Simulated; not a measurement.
# Si2Ti6B, a composed functional: a self-consistent calculation at fixed positions

Program: an electronic-structure code (development build), plane waves with its own PAW datasets. The cell is a slab in vacuum. It was generated, and needn't be a real material.

## Input

Lengths are in Å, energies in eV and positions fractional. Keys for the starting density, mixing and convergence are left out.

```yaml
crystal:
  lattice:
    - [3.338152, 0.0, 0.0]
    - [0.016839, 6.850522, 0.0]
    - [0.0, 0.0, 21.58484145]
  atoms:
    - { symbol: Si, position: [0.502942, 0.434401, 0.41823551] }
    - { symbol: Si, position: [0.481535, 0.944354, 0.51604666] }
    - { symbol: Ti, position: [0.040693, 0.738842, 0.44815035] }
    - { symbol: Ti, position: [0.023725, 0.867351, 0.59740383] }
    - { symbol: Ti, position: [0.993268, 0.250211, 0.50070664] }
    - { symbol: Ti, position: [0.529477, 0.554188, 0.53712393] }
    - { symbol: Ti, position: [0.531491, 0.184344, 0.60536573] }
    - { symbol: Ti, position: [0.504453, 0.060587, 0.39379488] }
    - { symbol: B, position: [0.98102, 0.444597, 0.60620512] }
kpoints:
  mp_grid: { grid: [5, 3, 1], shift: [0.5, 0.0, 0.0] }
magnetization:
  spin_polarized: false
scf:
  occupations: { method: fermi_dirac }
  lower_state_search: "off"
hamiltonian:
  pseudopotentials: { kind: paw }
  xc: { exchange: r2scan, correlation: pbesol }
efield:
  axis: 3
  dipole_correction: true
basis:
  ecutwfc: 500
```

## Result

- Free energy: -16484.1359 eV per cell, -1831.5707 eV per atom (its zero depends on the PAW datasets)
- Energy extrapolated to zero smearing: -16483.9499 eV per cell
- Valence electrons: 83
- k-points at the start of the run: 8
- Spin: not polarised

Electrons near each atom are the smooth valence density's integral over a sphere (radii in Å: Si 1.40, Ti 1.40, B 1.15). The spheres may overlap, only waves up to 11 Å⁻¹ are summed, and the values aren't ionic charges.

| Atom | Electrons |
|---|---|
| Si 1 | 3.30 |
| Si 2 | 3.82 |
| Ti 3 | 10.80 |
| Ti 4 | 10.87 |
| Ti 5 | 10.88 |
| Ti 6 | 11.01 |
| Ti 7 | 10.88 |
| Ti 8 | 10.58 |
| B 9 | 2.54 |

Long-wave Fourier components of the smooth valence density, as its integral over the cell times exp(-iG·r), in electrons:

| h k l | d, Å | Re | Im |
|---|---|---|---|
| 0 0 1 | 21.585 | -72.7 | 6.08 |
| 0 0 2 | 10.792 | 46.4 | -9.42 |
| 0 0 3 | 7.195 | -15.8 | 8.79 |
| 0 1 0 | 6.851 | 7.93 | -3.38 |
| 0 1 1 | 6.530 | -3.32 | 1.01 |
| 0 1 -1 | 6.530 | -6.49 | 3.40 |
| 0 1 2 | 5.784 | -5.44 | 2.53 |
| 0 1 -2 | 5.784 | 0.11 | -1.65 |
| 0 0 4 | 5.396 | -7.50 | -4.98 |
| 0 1 3 | 4.961 | 14.4 | -5.08 |
| 0 1 -3 | 4.961 | 7.56 | 0.08 |
| 0 0 5 | 4.317 | 17.0 | 0.09 |
| 0 1 4 | 4.239 | -19.8 | 4.97 |
| 0 1 -4 | 4.239 | -12.3 | -0.80 |

This state isn't known to be the ground state.
